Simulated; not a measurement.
# Cs2HoBr6Li, PBE: a self-consistent calculation at fixed positions

Program: an electronic-structure code (development build), plane waves with its own PAW datasets. The cell is a known structure type with other elements put in, at an estimated volume. It was generated, and needn't be a real material.

## Input

Lengths are in Å, energies in eV and positions fractional. Keys for the starting density, mixing and convergence are left out.

```yaml
crystal:
  lattice:
    - [0.0, 5.47239813, 5.47239813]
    - [5.47239813, 0.0, 5.47239813]
    - [5.47239813, 5.47239813, 0.0]
  atoms:
    - { symbol: Cs, position: [0.25, 0.25, 0.25] }
    - { symbol: Cs, position: [0.75, 0.75, 0.75] }
    - { symbol: Ho, position: [0.0, 0.0, 0.0] }
    - { symbol: Br, position: [0.7561, 0.2439, 0.2439] }
    - { symbol: Br, position: [0.2439, 0.7561, 0.2439] }
    - { symbol: Br, position: [0.2439, 0.7561, 0.7561] }
    - { symbol: Br, position: [0.7561, 0.2439, 0.7561] }
    - { symbol: Br, position: [0.2439, 0.2439, 0.7561] }
    - { symbol: Br, position: [0.7561, 0.7561, 0.2439] }
    - { symbol: Li, position: [0.5, 0.5, 0.5] }
kpoints:
  mp_grid: { grid: [3, 3, 3], shift: [0.0, 0.0, 0.0] }
magnetization:
  spin_polarized: true
scf:
  occupations: { method: fermi_dirac }
hamiltonian:
  pseudopotentials: { kind: paw }
  xc: pbe
basis:
  ecutwfc: 420
```

## Result

- Free energy: -39582.2703 eV per cell, -3958.2270 eV per atom (its zero depends on the PAW datasets)
- Energy extrapolated to zero smearing: -39582.2632 eV per cell
- Valence electrons: 84
- k-points at the start of the run: 4
- Spin: collinear
- Total spin moment of the cell: about 4.0 μB

Electrons near each atom are the smooth valence density's integral over a sphere (radii in Å: Cs 1.40, Ho 1.40, Br 1.40, Li 1.40). The spheres may overlap, only waves up to 11 Å⁻¹ are summed, and the values aren't ionic charges. The spin moments are the program's own, from other spheres that don't overlap.

| Atom | Electrons | Spin moment, μB |
|---|---|---|
| Cs 1 | 6.68 | 0.00 |
| Cs 2 | 6.68 | 0.00 |
| Ho 3 | 18.96 | 3.81 |
| Br 4 | 6.15 | 0.02 |
| Br 5 | 6.15 | 0.02 |
| Br 6 | 6.15 | 0.02 |
| Br 7 | 6.15 | 0.02 |
| Br 8 | 6.15 | 0.02 |
| Br 9 | 6.15 | 0.02 |
| Li 10 | 2.43 | 0.00 |

Long-wave Fourier components of the smooth valence density, as its integral over the cell times exp(-iG·r), in electrons:

| h k l | d, Å | Re | Im |
|---|---|---|---|
| 0 0 1 | 6.319 | 17.3 | 0.00 |
| 0 1 0 | 6.319 | 17.3 | 0.00 |
| 1 0 0 | 6.319 | 17.3 | 0.00 |
| 1 1 1 | 6.319 | 17.3 | 0.00 |
| 0 1 1 | 5.472 | 18.6 | 0.00 |
| 1 0 1 | 5.472 | 18.6 | 0.00 |
| 1 1 0 | 5.472 | 18.6 | 0.00 |
| 0 1 -1 | 3.870 | 18.1 | 0.00 |
| 1 0 -1 | 3.870 | 18.1 | 0.00 |
| 1 1 2 | 3.870 | 18.1 | 0.00 |
| 1 2 1 | 3.870 | 18.1 | 0.00 |
| 1 -1 0 | 3.870 | 18.1 | 0.00 |
| 2 1 1 | 3.870 | 18.1 | 0.00 |
| 0 1 2 | 3.300 | 12.1 | 0.00 |

This state isn't known to be the ground state. An open f shell has many self-consistent states, and a run often ends in a higher one.
